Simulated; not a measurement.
# BiNa2H, r2SCAN: a self-consistent calculation at fixed positions

Program: an electronic-structure code (development build), plane waves with its own PAW datasets. The cell is a known structure type with other elements put in, then strained and with its atoms displaced. It was generated, and needn't be a real material.

## Input

Lengths are in Å, energies in eV and positions fractional. Keys for the starting density, mixing and convergence are left out.

```yaml
crystal:
  lattice:
    - [3.822324, -0.016022, 0.009359]
    - [-1.925037, 3.315047, 0.005996]
    - [0.025129, -2.183773, 6.512739]
  atoms:
    - { symbol: Bi, position: [0.48403, 0.982444, 0.505072] }
    - { symbol: Na, position: [0.261296, 0.513087, 0.74156] }
    - { symbol: Na, position: [0.754331, 0.526961, 0.267236] }
    - { symbol: H, position: [0.035649, 0.036999, 0.998721] }
kpoints:
  mp_grid: { grid: [6, 6, 3], shift: [0.0, 0.5, 0.5] }
magnetization:
  spin_polarized: false
scf:
  occupations: { method: gaussian, width: 0.0592 }
  lower_state_search: "off"
hamiltonian:
  pseudopotentials: { kind: paw }
  xc: r2scan
basis:
  ecutwfc: 500
```

## Result

- Free energy: -15402.2610 eV per cell, -3850.5652 eV per atom (its zero depends on the PAW datasets)
- Energy extrapolated to zero smearing: -15402.2582 eV per cell
- Valence electrons: 34
- k-points at the start of the run: 54
- Spin: not polarised

Electrons near each atom are the smooth valence density's integral over a sphere (radii in Å: Bi 1.40, Na 1.40, H 0.66). The spheres may overlap, only waves up to 11 Å⁻¹ are summed, and the values aren't ionic charges.

| Atom | Electrons |
|---|---|
| Bi 1 | 13.05 |
| Na 2 | 8.52 |
| Na 3 | 8.51 |
| H 4 | 0.55 |

Long-wave Fourier components of the smooth valence density, as its integral over the cell times exp(-iG·r), in electrons:

| h k l | d, Å | Re | Im |
|---|---|---|---|
| 0 0 1 | 6.520 | -13.2 | 0.46 |
| 1 -1 0 | 3.274 | -6.95 | 0.17 |
| 0 0 2 | 3.260 | -4.21 | 0.22 |
| 0 1 -1 | 3.257 | -7.26 | -1.49 |
| 1 0 0 | 3.255 | -8.08 | -1.04 |
| 1 -1 1 | 3.146 | -4.37 | -1.00 |
| 0 1 0 | 3.139 | -4.33 | 2.43 |
| 1 0 -1 | 3.118 | -4.43 | 1.19 |
| 1 -1 -1 | 2.746 | 20.3 | 1.47 |
| 1 0 1 | 2.743 | 20.4 | -0.64 |
| 0 1 -2 | 2.731 | 20.2 | 0.17 |
| 0 1 1 | 2.534 | -4.19 | -0.88 |
| 1 -1 2 | 2.533 | -4.50 | 0.51 |
| 1 0 -2 | 2.512 | -3.34 | -1.16 |

This state isn't known to be the ground state.
